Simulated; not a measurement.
# Y2Ru4Ge4, PBE: a self-consistent calculation at fixed positions

Program: an electronic-structure code (development build), plane waves with its own PAW datasets. The cell is strained, with displaced atoms. It was generated, and needn't be a real material.

## Input

Lengths are in Å, energies in eV and positions fractional. Keys for the starting density, mixing and convergence are left out.

```yaml
crystal:
  lattice:
    - [-1.976717, 6.125109, 4.712731]
    - [4.08749, 0.023463, 0.027346]
    - [2.023642, 2.06722, -4.725455]
  atoms:
    - { symbol: "Y", position: [0.989637, 0.983416, 0.010412] }
    - { symbol: "Y", position: [0.493757, 0.007932, 0.47245] }
    - { symbol: Ru, position: [0.379431, 0.26761, 0.86125] }
    - { symbol: Ru, position: [0.869496, 0.266455, 0.37308] }
    - { symbol: Ru, position: [0.11972, 0.757844, 0.616255] }
    - { symbol: Ru, position: [0.617432, 0.728872, 0.132044] }
    - { symbol: Ge, position: [0.183708, 0.350331, 0.441188] }
    - { symbol: Ge, position: [0.682967, 0.358243, 0.93631] }
    - { symbol: Ge, position: [0.31678, 0.632829, 0.061293] }
    - { symbol: Ge, position: [0.813061, 0.591724, 0.573495] }
kpoints:
  mp_grid: { grid: [3, 5, 4], shift: [0.0, 0.0, 0.0] }
magnetization:
  spin_polarized: false
scf:
  occupations: { method: fermi_dirac, width: 0.122 }
  lower_state_search: "off"
hamiltonian:
  pseudopotentials: { kind: paw }
  xc: pbe
basis:
  ecutwfc: 420
```

## Result

- Free energy: -48396.4519 eV per cell, -4839.6452 eV per atom (its zero depends on the PAW datasets)
- Energy extrapolated to zero smearing: -48396.3300 eV per cell
- Valence electrons: 142
- k-points at the start of the run: 31
- Spin: not polarised

Electrons near each atom are the smooth valence density's integral over a sphere (radii in Å: Y 1.40, Ru 1.40, Ge 1.40). The spheres may overlap, only waves up to 11 Å⁻¹ are summed, and the values aren't ionic charges.

| Atom | Electrons |
|---|---|
| Y 1 | 8.99 |
| Y 2 | 9.01 |
| Ru 3 | 15.58 |
| Ru 4 | 15.62 |
| Ru 5 | 15.57 |
| Ru 6 | 15.59 |
| Ge 7 | 13.88 |
| Ge 8 | 13.87 |
| Ge 9 | 13.81 |
| Ge 10 | 13.88 |

Long-wave Fourier components of the smooth valence density, as its integral over the cell times exp(-iG·r), in electrons:

| h k l | d, Å | Re | Im |
|---|---|---|---|
| 1 0 0 | 7.510 | -1.15 | 0.84 |
| 0 0 1 | 5.009 | -1.33 | -1.04 |
| 1 0 -1 | 4.736 | -36.7 | 0.27 |
| 0 1 0 | 3.771 | -19.9 | -2.87 |
| 1 0 1 | 3.764 | -18.4 | 1.83 |
| 2 0 0 | 3.755 | -14.5 | 1.10 |
| 1 -1 -1 | 3.734 | -16.3 | 2.14 |
| 0 1 1 | 3.600 | 1.47 | 1.48 |
| 1 -1 0 | 3.584 | -0.92 | -3.66 |
| 2 0 -1 | 3.434 | 2.69 | 2.63 |
| 1 1 0 | 3.190 | 3.17 | -2.83 |
| 2 -1 -1 | 3.136 | 0.59 | 4.13 |
| 1 1 1 | 2.910 | 10.2 | 4.22 |
| 2 -1 0 | 2.877 | 10.4 | -5.67 |

This state isn't known to be the ground state.
